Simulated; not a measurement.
# NNd, LC-ωPBE: a self-consistent calculation at fixed positions

Program: an electronic-structure code (development build), plane waves with its own PAW datasets. The cell is strained, with displaced atoms. It was generated, and needn't be a real material.

## Input

Lengths are in Å, energies in eV and positions fractional. Keys for the starting density, mixing and convergence are left out.

```yaml
crystal:
  lattice:
    - [0.007896, 2.58587, 2.60486]
    - [2.620404, 0.001969, 2.610787]
    - [2.615891, 2.587284, 0.006482]
  atoms:
    - { symbol: "N", position: [0.992572, 0.986691, 0.996872] }
    - { symbol: Nd, position: [0.490353, 0.481863, 0.500107], spin: 3.0 }
kpoints:
  mp_grid: { grid: [6, 6, 6], shift: [0, 0, 0] }
magnetization:
  spin_polarized: true
scf:
  occupations: { method: fermi_dirac }
hamiltonian:
  pseudopotentials: { kind: paw }
  xc: lc_wpbe
basis:
  ecutwfc: 420
```

## Result

- Free energy: -7713.7274 eV per cell, -3856.8637 eV per atom (its zero depends on the PAW datasets)
- Energy extrapolated to zero smearing: -7713.7274 eV per cell
- Valence electrons: 19
- k-points at the start of the run: 112
- Spin: collinear
- Total spin moment of the cell: about 3.0 μB

Electrons near each atom are the smooth valence density's integral over a sphere (radii in Å: N 1.02, Nd 1.40). The spheres may overlap, only waves up to 11 Å⁻¹ are summed, and the values aren't ionic charges. The spin moments are the program's own, from other spheres that don't overlap.

| Atom | Electrons | Spin moment, μB |
|---|---|---|
| N 1 | 4.80 | -0.07 |
| Nd 2 | 11.40 | 2.94 |

Long-wave Fourier components of the smooth valence density, as its integral over the cell times exp(-iG·r), in electrons:

| h k l | d, Å | Re | Im |
|---|---|---|---|
| 1 1 1 | 3.010 | -2.90 | -0.60 |
| 0 1 0 | 3.007 | -2.92 | -0.45 |
| 0 0 1 | 3.000 | -2.95 | 0.08 |
| 1 0 0 | 2.998 | -2.93 | -0.23 |
| 0 1 1 | 2.614 | 8.48 | 0.93 |
| 1 1 0 | 2.605 | 8.38 | 1.33 |
| 1 0 1 | 2.586 | 8.38 | 0.52 |
| 1 2 1 | 1.849 | 4.05 | 1.10 |
| 1 0 -1 | 1.841 | 4.13 | 0.20 |
| 1 1 2 | 1.839 | 4.07 | 0.71 |
| 1 -1 0 | 1.837 | 4.11 | -0.19 |
| 2 1 1 | 1.835 | 4.00 | 0.89 |
| 0 1 -1 | 1.835 | 4.08 | 0.39 |
| 1 2 2 | 1.577 | -0.26 | -0.12 |

This state isn't known to be the ground state. A hybrid can settle in a wrong state on a partly filled d or f shell, so these values are doubtful.
